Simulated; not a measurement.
# SnI4, r2SCAN: a self-consistent calculation at fixed positions

Program: an electronic-structure code (development build), plane waves with its own PAW datasets. The cell matches entry 1010043 of the Crystallography Open Database, at 1.002 times its volume per atom.

## Input

Lengths are in Å, energies in eV and positions fractional. Keys for the starting density, mixing and convergence are left out.

```yaml
crystal:
  lattice:
    - [6.12302309, 0.0, 0.0]
    - [0.0, 6.12302309, 0.0]
    - [0.0, 0.0, 6.12302309]
  atoms:
    - { symbol: Sn, position: [0.0, 0.0, 0.0] }
    - { symbol: I, position: [0.25, 0.25, 0.25] }
    - { symbol: I, position: [0.75, 0.75, 0.25] }
    - { symbol: I, position: [0.25, 0.75, 0.75] }
    - { symbol: I, position: [0.75, 0.25, 0.75] }
kpoints:
  mp_grid: { grid: [3, 3, 3], shift: [0.5, 0.5, 0.5] }
magnetization:
  spin_polarized: false
scf:
  occupations: { method: fermi_dirac }
  lower_state_search: "off"
hamiltonian:
  pseudopotentials: { kind: paw }
  xc: r2scan
basis:
  ecutwfc: 500
```

## Result

- Free energy: -36152.7053 eV per cell, -7230.5411 eV per atom (its zero depends on the PAW datasets)
- Energy extrapolated to zero smearing: -36152.7051 eV per cell
- Valence electrons: 82
- k-points at the start of the run: 4
- Spin: not polarised

Electrons near each atom are the smooth valence density's integral over a sphere (radii in Å: Sn 1.40, I 1.40). The spheres may overlap, only waves up to 11 Å⁻¹ are summed, and the values aren't ionic charges.

| Atom | Electrons |
|---|---|
| Sn 1 | 12.24 |
| I 2 | 15.11 |
| I 3 | 15.11 |
| I 4 | 15.11 |
| I 5 | 15.11 |

Long-wave Fourier components of the smooth valence density, as the integral over the cell of the density times exp(-iG·r), in electrons:

| h k l | d, Å | Re | Im |
|---|---|---|---|
| 0 0 1 | 6.123 | 11.9 | 0.00 |
| 0 1 0 | 6.123 | 11.9 | 0.00 |
| 1 0 0 | 6.123 | 11.9 | 0.00 |
| 0 1 1 | 4.330 | 10.0 | 0.00 |
| 0 1 -1 | 4.330 | 10.0 | 0.00 |
| 1 0 1 | 4.330 | 10.0 | 0.00 |
| 1 0 -1 | 4.330 | 10.0 | 0.00 |
| 1 1 0 | 4.330 | 10.0 | 0.00 |
| 1 -1 0 | 4.330 | 10.0 | 0.00 |
| 1 1 1 | 3.535 | 9.17 | 45.9 |
| 1 1 -1 | 3.535 | 9.17 | -45.9 |
| 1 -1 1 | 3.535 | 9.17 | -45.9 |
| 1 -1 -1 | 3.535 | 9.17 | 45.9 |
| 0 0 2 | 3.062 | -32.8 | 0.00 |

This state isn't known to be the ground state.
